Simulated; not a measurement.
# CSnNH5, PBE: a self-consistent calculation at fixed positions

Program: an electronic-structure code (development build), plane waves with its own PAW datasets. The system is an isolated atom, molecule or cluster in a periodic box.

## Input

Lengths are in Å, energies in eV and positions fractional. Keys for the starting density, mixing and convergence are left out.

```yaml
crystal:
  lattice:
    - [14.87452, 0.0, 0.0]
    - [0.0, 14.316493, 0.0]
    - [0.0, 0.0, 12.768874]
  atoms:
    - { symbol: C, position: [0.40513751, 0.563933778, 0.484898416] }
    - { symbol: Sn, position: [0.521872856, 0.48169608, 0.537496223] }
    - { symbol: "N", position: [0.632706141, 0.534582427, 0.53561584] }
    - { symbol: H, position: [0.426775111, 0.630332793, 0.46718169] }
    - { symbol: H, position: [0.380549335, 0.538626584, 0.414471794] }
    - { symbol: H, position: [0.355798912, 0.570710507, 0.541752417] }
    - { symbol: H, position: [0.506643998, 0.369667207, 0.585528206] }
    - { symbol: H, position: [0.644201088, 0.600497083, 0.504220946] }
kpoints:
  mp_grid: { grid: [1, 1, 1], shift: [0.0, 0.0, 0.0] }
magnetization:
  spin_polarized: false
scf:
  occupations: { method: fermi_dirac, width: 0.0176 }
  lower_state_search: "off"
hamiltonian:
  pseudopotentials: { kind: paw }
  xc: pbe
basis:
  ecutwfc: 420
```

## Result

- Free energy: -6735.8474 eV per cell, -841.9809 eV per atom (its zero depends on the PAW datasets)
- Energy extrapolated to zero smearing: -6735.8474 eV per cell
- Valence electrons: 28
- k-points at the start of the run: 1
- Spin: not polarised

Electrons near each atom are the smooth valence density's integral over a sphere (radii in Å: C 1.06, Sn 1.40, N 1.02, H 0.66). The spheres may overlap, only waves up to 11 Å⁻¹ are summed, and the values aren't ionic charges.

| Atom | Electrons |
|---|---|
| C 1 | 4.58 |
| Sn 2 | 12.75 |
| N 3 | 5.04 |
| H 4 | 0.95 |
| H 5 | 0.94 |
| H 6 | 0.94 |
| H 7 | 0.63 |
| H 8 | 0.91 |

Long-wave Fourier components of the smooth valence density, as its integral over the cell times exp(-iG·r), in electrons:

| h k l | d, Å | Re | Im |
|---|---|---|---|
| 1 0 0 | 14.874 | -23.7 | 2.45 |
| 0 1 0 | 14.316 | -25.9 | 2.28 |
| 0 0 1 | 12.769 | -26.3 | 4.00 |
| 1 1 0 | 10.315 | 22.6 | -3.72 |
| 1 -1 0 | 10.315 | 21.3 | -1.39 |
| 1 0 1 | 9.689 | 20.5 | -5.92 |
| 1 0 -1 | 9.689 | 24.0 | 1.26 |
| 0 1 1 | 9.529 | 25.1 | -6.03 |
| 0 1 -1 | 9.529 | 23.6 | 1.49 |
| 1 1 1 | 8.024 | -20.4 | 6.73 |
| 1 1 -1 | 8.024 | -22.1 | 0.56 |
| 1 -1 1 | 8.024 | -17.6 | 4.87 |
| 1 -1 -1 | 8.024 | -22.5 | -2.43 |
| 2 0 0 | 7.437 | 13.8 | -3.21 |

This state isn't known to be the ground state.
